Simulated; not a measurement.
# Cu2Na2Te2, PBE: a self-consistent calculation at fixed positions

Program: an electronic-structure code (development build), plane waves with its own PAW datasets. The cell is a slab in vacuum. It was generated, and needn't be a real material.

## Input

Lengths are in Å, energies in eV and positions fractional. Keys for the starting density, mixing and convergence are left out.

```yaml
crystal:
  lattice:
    - [4.317876, 0.0, 0.0]
    - [0.008409, 7.032182, 0.0]
    - [0.0, 0.0, 16.900246]
  atoms:
    - { symbol: Cu, position: [0.736152, 0.48424, 0.057632] }
    - { symbol: Cu, position: [0.237026, 0.458123, 0.187846] }
    - { symbol: Na, position: [0.275357, 0.808606, 0.073966] }
    - { symbol: Na, position: [0.748335, 0.162856, 0.185349] }
    - { symbol: Te, position: [0.362841, 0.272391, 0.061755] }
    - { symbol: Te, position: [0.731072, 0.672846, 0.181] }
kpoints:
  mp_grid: { grid: [4, 3, 1], shift: [0.5, 0.0, 0.0] }
magnetization:
  spin_polarized: false
scf:
  occupations: { method: fermi_dirac }
  lower_state_search: "off"
hamiltonian:
  pseudopotentials: { kind: paw }
  xc: pbe
basis:
  ecutwfc: 420
```

## Result

- Free energy: -30183.1972 eV per cell, -5030.5329 eV per atom (its zero depends on the PAW datasets)
- Energy extrapolated to zero smearing: -30183.1914 eV per cell
- Valence electrons: 88
- k-points at the start of the run: 6
- Spin: not polarised

Electrons near each atom are the smooth valence density's integral over a sphere (radii in Å: Cu 1.40, Na 1.40, Te 1.40). The spheres may overlap, only waves up to 11 Å⁻¹ are summed, and the values aren't ionic charges.

| Atom | Electrons |
|---|---|
| Cu 1 | 18.77 |
| Cu 2 | 18.46 |
| Na 3 | 8.28 |
| Na 4 | 8.29 |
| Te 5 | 14.36 |
| Te 6 | 14.25 |

Long-wave Fourier components of the smooth valence density, as its integral over the cell times exp(-iG·r), in electrons:

| h k l | d, Å | Re | Im |
|---|---|---|---|
| 0 0 1 | 16.900 | 57.3 | -56.3 |
| 0 0 2 | 8.450 | 0.94 | -59.7 |
| 0 1 0 | 7.032 | -36.7 | -7.34 |
| 0 1 1 | 6.493 | -25.1 | 16.5 |
| 0 1 -1 | 6.493 | -21.7 | -30.9 |
| 0 0 3 | 5.633 | -21.8 | -22.7 |
| 0 1 2 | 5.405 | -3.00 | 17.6 |
| 0 1 -2 | 5.405 | 4.16 | -30.3 |
| 0 1 3 | 4.397 | 3.97 | 2.34 |
| 0 1 -3 | 4.397 | 13.4 | -11.9 |
| 1 0 0 | 4.318 | -10.7 | 2.91 |
| 0 0 4 | 4.225 | -2.33 | 0.28 |
| 1 0 1 | 4.184 | -8.22 | 6.15 |
| 1 0 -1 | 4.184 | -11.2 | -2.07 |

This state isn't known to be the ground state.
